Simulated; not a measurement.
# Li4In4S8, r2SCAN: a self-consistent calculation at fixed positions

Program: an electronic-structure code (development build), plane waves with its own PAW datasets. The cell is a slab in vacuum. It was generated, and needn't be a real material.

## Input

Lengths are in Å, energies in eV and positions fractional. Keys for the starting density, mixing and convergence are left out.

```yaml
crystal:
  lattice:
    - [9.589506, 0.0, 0.0]
    - [4.626241, -9.438929, 0.0]
    - [0.0, 0.0, 21.97669531]
  atoms:
    - { symbol: Li, position: [0.840909, 0.214666, 0.5413357] }
    - { symbol: Li, position: [0.262946, 0.868879, 0.58041214] }
    - { symbol: Li, position: [0.802139, 0.564839, 0.46162645] }
    - { symbol: Li, position: [0.379516, 0.877306, 0.41752049] }
    - { symbol: In, position: [0.228205, 0.228576, 0.50978738] }
    - { symbol: In, position: [0.657181, 0.910217, 0.55891896] }
    - { symbol: In, position: [0.437231, 0.493514, 0.4964761] }
    - { symbol: In, position: [0.013721, 0.820048, 0.44919098] }
    - { symbol: S, position: [0.479283, 0.021001, 0.47253231] }
    - { symbol: S, position: [0.062911, 0.355561, 0.42380684] }
    - { symbol: S, position: [0.275604, 0.761343, 0.4850626] }
    - { symbol: S, position: [0.683859, 0.4459, 0.5320409] }
    - { symbol: S, position: [0.109662, 0.128, 0.58247951] }
    - { symbol: S, position: [0.840043, 0.095496, 0.4417499] }
    - { symbol: S, position: [0.274158, 0.416797, 0.5682093] }
    - { symbol: S, position: [0.874647, 0.722585, 0.52412956] }
kpoints:
  mp_grid: { grid: [2, 2, 1], shift: [0.5, 0.0, 0.0] }
magnetization:
  spin_polarized: false
scf:
  occupations: { method: fermi_dirac }
hamiltonian:
  pseudopotentials: { kind: paw }
  xc: r2scan
basis:
  ecutwfc: 500
efield:
  axis: 3
  dipole_correction: true
```

## Result

- Free energy: -30520.2501 eV per cell, -1907.5156 eV per atom (its zero depends on the PAW datasets)
- Energy extrapolated to zero smearing: -30520.0787 eV per cell
- Valence electrons: 112
- k-points at the start of the run: 2
- Spin: not polarised

Electrons near each atom are the smooth valence density's integral over a sphere (radii in Å: Li 1.40, In 1.40, S 1.32). The spheres may overlap, only waves up to 11 Å⁻¹ are summed, and the values aren't ionic charges.

| Atom | Electrons |
|---|---|
| Li 1 | 2.76 |
| Li 2 | 2.52 |
| Li 3 | 2.51 |
| Li 4 | 2.51 |
| In 5 | 11.44 |
| In 6 | 11.46 |
| In 7 | 11.40 |
| In 8 | 11.32 |
| S 9 | 5.28 |
| S 10 | 5.13 |
| S 11 | 5.38 |
| S 12 | 5.32 |
| S 13 | 5.25 |
| S 14 | 5.04 |
| S 15 | 5.15 |
| S 16 | 5.34 |

Long-wave Fourier components of the smooth valence density, as its integral over the cell times exp(-iG·r), in electrons:

| h k l | d, Å | Re | Im |
|---|---|---|---|
| 0 0 1 | 21.977 | -105 | 2.28 |
| 0 0 2 | 10.988 | 87.1 | -3.78 |
| 0 1 0 | 9.439 | 6.62 | 0.46 |
| 0 1 1 | 8.673 | -2.80 | -0.12 |
| 0 1 -1 | 8.673 | -7.74 | -1.39 |
| 1 0 0 | 8.611 | 3.35 | -10.7 |
| 1 1 0 | 8.488 | -5.56 | 6.49 |
| 1 0 1 | 8.017 | -2.37 | 4.74 |
| 1 0 -1 | 8.017 | -1.77 | 15.2 |
| 1 1 1 | 7.918 | 6.45 | -11.1 |
| 1 1 -1 | 7.918 | 3.25 | -2.24 |
| 0 0 3 | 7.326 | -62.4 | 4.08 |
| 0 1 2 | 7.160 | -3.02 | 0.58 |
| 0 1 -2 | 7.160 | 6.24 | 2.08 |

This state isn't known to be the ground state.
